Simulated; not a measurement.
# Si2TbRh2, PBE: a self-consistent calculation at fixed positions

Program: an electronic-structure code (development build), plane waves with its own PAW datasets. The cell matches entry 1538975 of the Crystallography Open Database, at 1.021 times its volume per atom.

## Input

Lengths are in Å, energies in eV and positions fractional. Keys for the starting density, mixing and convergence are left out.

```yaml
crystal:
  lattice:
    - [0.0, 4.058559, 0.0]
    - [4.058559, 0.0, 0.0]
    - [2.029279, 2.029279, -5.014047]
  atoms:
    - { symbol: Si, position: [0.375, 0.375, 0.25] }
    - { symbol: Si, position: [0.625, 0.625, 0.75] }
    - { symbol: Tb, position: [0.0, 0.0, 0.0] }
    - { symbol: Rh, position: [0.75, 0.25, 0.5] }
    - { symbol: Rh, position: [0.25, 0.75, 0.5] }
kpoints:
  mp_grid: { grid: [5, 5, 4], shift: [0.0, 0.0, 0.5] }
magnetization:
  spin_polarized: false
scf:
  occupations: { method: fermi_dirac }
  lower_state_search: "off"
hamiltonian:
  pseudopotentials: { kind: paw }
  xc: pbe
basis:
  ecutwfc: 420
```

## Result

- Free energy: -24021.5123 eV per cell, -4804.3025 eV per atom (its zero depends on the PAW datasets)
- Energy extrapolated to zero smearing: -24021.0799 eV per cell
- Valence electrons: 61
- k-points at the start of the run: 30
- Spin: not polarised

Electrons near each atom are the smooth valence density's integral over a sphere (radii in Å: Si 1.40, Tb 1.40, Rh 1.40). The spheres may overlap, only waves up to 11 Å⁻¹ are summed, and the values aren't ionic charges.

| Atom | Electrons |
|---|---|
| Si 1 | 3.88 |
| Si 2 | 3.88 |
| Tb 3 | 16.87 |
| Rh 4 | 16.59 |
| Rh 5 | 16.59 |

Long-wave Fourier components of the smooth valence density, as its integral over the cell times exp(-iG·r), in electrons:

| h k l | d, Å | Re | Im |
|---|---|---|---|
| 0 0 1 | 5.014 | -13.1 | 0.00 |
| 0 1 0 | 3.762 | 11.0 | 0.00 |
| 1 0 1 | 3.762 | 11.0 | 0.00 |
| 0 1 1 | 3.762 | 11.0 | 0.00 |
| 1 0 0 | 3.762 | 11.0 | 0.00 |
| 1 1 1 | 2.870 | -7.54 | 0.00 |
| 1 -1 0 | 2.870 | -7.54 | 0.00 |
| 0 1 2 | 2.580 | 11.1 | 0.00 |
| 0 1 -1 | 2.580 | 11.1 | 0.00 |
| 1 0 2 | 2.580 | 11.1 | 0.00 |
| 1 0 -1 | 2.580 | 11.1 | 0.00 |
| 0 0 2 | 2.507 | 26.7 | 0.00 |
| 1 1 0 | 2.491 | 27.7 | 0.00 |
| 1 1 2 | 2.491 | 27.7 | 0.00 |

This state isn't known to be the ground state.
